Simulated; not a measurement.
# Bi2O2Br2, a composed functional: a self-consistent calculation at fixed positions

Program: an electronic-structure code (development build), plane waves with its own PAW datasets. The cell is a known structure type with other elements put in, then strained and with its atoms displaced. It was generated, and needn't be a real material.

## Input

Lengths are in Å, energies in eV and positions fractional. Keys for the starting density, mixing and convergence are left out.

```yaml
crystal:
  lattice:
    - [4.147393, 0.011725, 0.012005]
    - [0.011725, 4.018075, 0.120825]
    - [0.019936, 0.200645, 6.740494]
  atoms:
    - { symbol: Bi, position: [0.987735, 0.505, 0.202077] }
    - { symbol: Bi, position: [0.504039, 0.996283, 0.800735] }
    - { symbol: O, position: [0.014054, 0.979286, 0.009393] }
    - { symbol: O, position: [0.522676, 0.47707, 0.994212] }
    - { symbol: Br, position: [0.981234, 0.51197, 0.652315] }
    - { symbol: Br, position: [0.497241, 0.008092, 0.351371] }
kpoints:
  mp_grid: { grid: [3, 3, 2], shift: [0, 0, 0] }
magnetization:
  spin_polarized: false
scf:
  occupations: { method: fermi_dirac }
hamiltonian:
  pseudopotentials: { kind: paw }
  xc:
    exchange: pbe
    correlation: pbe
    exx: { coeff: 0.475, omega: 0.127 }
basis:
  ecutwfc: 420
```

## Result

The hybrid ran on the mesh above. Its free energy and density were then corrected to a 4×5×3 mesh, by adding the change that a PBE run showed between the two meshes.

- Free energy: -31514.5249 eV per cell, -5252.4208 eV per atom (its zero depends on the PAW datasets)
- Valence electrons: 56
- k-points at the start of the run: 10
- Spin: not polarised

Electrons near each atom are the smooth valence density's integral over a sphere (radii in Å: Bi 1.40, O 0.95, Br 1.40). The spheres may overlap, only waves up to 11 Å⁻¹ are summed, and the values aren't ionic charges.

| Atom | Electrons |
|---|---|
| Bi 1 | 12.47 |
| Bi 2 | 12.43 |
| O 3 | 5.65 |
| O 4 | 5.64 |
| Br 5 | 6.22 |
| Br 6 | 6.22 |

Long-wave Fourier components of the smooth valence density, as its integral over the cell times exp(-iG·r), in electrons:

| h k l | d, Å | Re | Im |
|---|---|---|---|
| 0 0 1 | 6.731 | 12.4 | -0.12 |
| 1 0 0 | 4.147 | -0.02 | 1.77 |
| 0 1 0 | 4.013 | 0.02 | 0.55 |
| 0 1 1 | 3.541 | -0.20 | 10.8 |
| 1 0 1 | 3.540 | -0.08 | -11.4 |
| 1 0 -1 | 3.522 | -0.01 | 12.0 |
| 0 0 2 | 3.366 | -6.64 | 0.09 |
| 0 1 -1 | 3.360 | 0.34 | -10.4 |
| 1 1 0 | 2.892 | -11.5 | -0.17 |
| 1 -1 0 | 2.876 | -11.6 | -3.33 |
| 1 1 1 | 2.703 | 6.85 | 0.01 |
| 1 -1 -1 | 2.683 | 7.44 | -1.80 |
| 0 1 2 | 2.658 | 0.63 | 10.9 |
| 1 0 2 | 2.621 | 0.17 | -12.9 |

This state isn't known to be the ground state.
